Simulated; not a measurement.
# Li4Sn2Cu2, a composed functional: a self-consistent calculation at fixed positions

Program: an electronic-structure code (development build), plane waves with its own PAW datasets. The cell is strained, with displaced atoms. It was generated, and needn't be a real material.

## Input

Lengths are in Å, energies in eV and positions fractional. Keys for the starting density, mixing and convergence are left out.

```yaml
crystal:
  lattice:
    - [-3.193266, -0.002687, 3.194083]
    - [3.197969, 0.001271, 3.198786]
    - [0.003959, 6.391101, -0.001416]
  atoms:
    - { symbol: Li, position: [0.983505, 0.970906, 0.506712] }
    - { symbol: Li, position: [0.491706, 0.496618, 0.994782] }
    - { symbol: Sn, position: [0.00776, 0.008602, 0.984827] }
    - { symbol: Sn, position: [0.497138, 0.519726, 0.500356] }
    - { symbol: Cu, position: [0.001097, 0.493234, 0.750222] }
    - { symbol: Cu, position: [0.517452, 0.006611, 0.23277] }
    - { symbol: Li, position: [0.987034, 0.49482, 0.25862] }
    - { symbol: Li, position: [0.505586, 0.997142, 0.747621] }
kpoints:
  mp_grid: { grid: [3, 3, 2], shift: [0, 0, 0] }
magnetization:
  spin_polarized: false
scf:
  occupations: { method: fermi_dirac }
hamiltonian:
  pseudopotentials: { kind: paw }
  xc: { exchange: pbe, correlation: pbe, exx: { coeff: 0.076 } }
basis:
  ecutwfc: 420
```

## Result

The hybrid ran on the mesh above. Its free energy and density were then corrected to a 4×4×3 mesh, by adding the change that a PBE run showed between the two meshes.

- Free energy: -26121.6963 eV per cell, -3265.2120 eV per atom (its zero depends on the PAW datasets)
- Valence electrons: 78
- k-points at the start of the run: 10
- Spin: not polarised

Electrons near each atom are the smooth valence density's integral over a sphere (radii in Å: Li 1.40, Sn 1.40, Cu 1.40). The spheres may overlap, only waves up to 11 Å⁻¹ are summed, and the values aren't ionic charges.

| Atom | Electrons |
|---|---|
| Li 1 | 2.71 |
| Li 2 | 2.73 |
| Sn 3 | 12.34 |
| Sn 4 | 12.30 |
| Cu 5 | 18.46 |
| Cu 6 | 18.39 |
| Li 7 | 2.78 |
| Li 8 | 2.89 |

Long-wave Fourier components of the smooth valence density, as the integral over the cell of the density times exp(-iG·r), in electrons:

| h k l | d, Å | Re | Im |
|---|---|---|---|
| 0 0 1 | 6.391 | 1.71 | 1.50 |
| 0 1 0 | 4.523 | 0.03 | -0.32 |
| 1 0 0 | 4.516 | 0.06 | 1.40 |
| 0 1 1 | 3.693 | 16.6 | -28.7 |
| 0 1 -1 | 3.691 | 16.7 | 24.3 |
| 1 0 -1 | 3.691 | 11.2 | -28.7 |
| 1 0 1 | 3.686 | 15.1 | 27.8 |
| 1 1 0 | 3.196 | -12.8 | 0.44 |
| 1 -1 0 | 3.196 | -12.8 | 2.94 |
| 0 0 2 | 3.196 | -12.6 | -1.48 |
| 1 -1 -1 | 2.860 | -1.46 | -1.55 |
| 1 1 -1 | 2.859 | -3.84 | -0.75 |
| 1 1 1 | 2.858 | 1.08 | 0.53 |
| 1 -1 1 | 2.857 | -1.31 | 0.04 |

This state isn't known to be the ground state.
